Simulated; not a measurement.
# TiF6Sc, r2SCAN +U: a self-consistent calculation at fixed positions

Program: an electronic-structure code (development build), plane waves with its own PAW datasets. The cell is a known structure type with other elements put in, then strained and with its atoms displaced. It was generated, and needn't be a real material.

## Input

Lengths are in Å, energies in eV and positions fractional. Keys for the starting density, mixing and convergence are left out.

```yaml
crystal:
  lattice:
    - [-0.006544, 4.090544, 4.106197]
    - [4.15466, 0.014508, 4.085144]
    - [4.217078, 4.13191, -0.047909]
  atoms:
    - { symbol: Ti, position: [0.490995, 0.504277, 0.529225] }
    - { symbol: F, position: [0.283454, 0.256725, 0.739849] }
    - { symbol: F, position: [0.752411, 0.80073, 0.242645] }
    - { symbol: F, position: [0.727876, 0.249938, 0.207667] }
    - { symbol: F, position: [0.214897, 0.791999, 0.781541] }
    - { symbol: F, position: [0.298833, 0.730376, 0.225449] }
    - { symbol: F, position: [0.788932, 0.215564, 0.741234] }
    - { symbol: Sc, position: [0.066501, 0.990835, 0.995642] }
kpoints:
  mp_grid: { grid: [4, 4, 4], shift: [0.5, 0.0, 0.5] }
magnetization:
  spin_polarized: true
scf:
  occupations: { method: fermi_dirac }
hamiltonian:
  pseudopotentials: { kind: paw }
  xc: r2scan
  hubbard:
    projectors: all-electron-ortho-atomic
    sites: [{ species: Ti, l: d, u: 6.2, j: 0.96 }]
basis:
  ecutwfc: 500
```

## Result

- Free energy: -9512.7956 eV per cell, -1189.0994 eV per atom (its zero depends on the PAW datasets)
- Energy extrapolated to zero smearing: -9512.7956 eV per cell
- Valence electrons: 65
- k-points at the start of the run: 32
- Spin: collinear
- Total spin moment of the cell: about 1.0 μB

Electrons near each atom are the smooth valence density's integral over a sphere (radii in Å: Ti 1.40, F 0.96, Sc 1.40). The spheres may overlap, only waves up to 11 Å⁻¹ are summed, and the values aren't ionic charges. The spin moments are the program's own, from other spheres that don't overlap.

| Atom | Electrons | Spin moment, μB |
|---|---|---|
| Ti 1 | 10.55 | 0.71 |
| F 2 | 6.81 | -0.01 |
| F 3 | 6.72 | -0.01 |
| F 4 | 6.72 | 0.00 |
| F 5 | 6.83 | 0.00 |
| F 6 | 6.79 | 0.00 |
| F 7 | 6.73 | 0.00 |
| Sc 8 | 10.52 | 0.00 |

Eigenvalues of the Hubbard occupation matrices (spin up; spin down):

- Ti 1 3d: 0.06 0.06 0.11 0.17 0.98; 0.03 0.05 0.06 0.10 0.16

Long-wave Fourier components of the smooth valence density, as its integral over the cell times exp(-iG·r), in electrons:

| h k l | d, Å | Re | Im |
|---|---|---|---|
| 0 0 1 | 4.835 | 2.82 | 1.92 |
| 1 0 0 | 4.771 | -2.64 | -3.19 |
| 1 1 1 | 4.761 | 3.25 | -1.03 |
| 0 1 0 | 4.740 | 3.18 | 0.20 |
| 0 1 1 | 4.188 | 28.6 | 1.90 |
| 1 1 0 | 4.119 | 28.5 | 0.52 |
| 1 0 1 | 4.104 | 27.5 | 0.11 |
| 1 0 -1 | 2.961 | 1.22 | -4.75 |
| 1 1 2 | 2.951 | 2.96 | -8.41 |
| 0 1 -1 | 2.917 | 2.31 | 1.35 |
| 1 2 1 | 2.913 | 3.79 | 3.78 |
| 1 -1 0 | 2.912 | 2.71 | -0.12 |
| 2 1 1 | 2.898 | 0.62 | 4.57 |
| 0 1 2 | 2.540 | -7.03 | 3.66 |

This state isn't known to be the ground state.
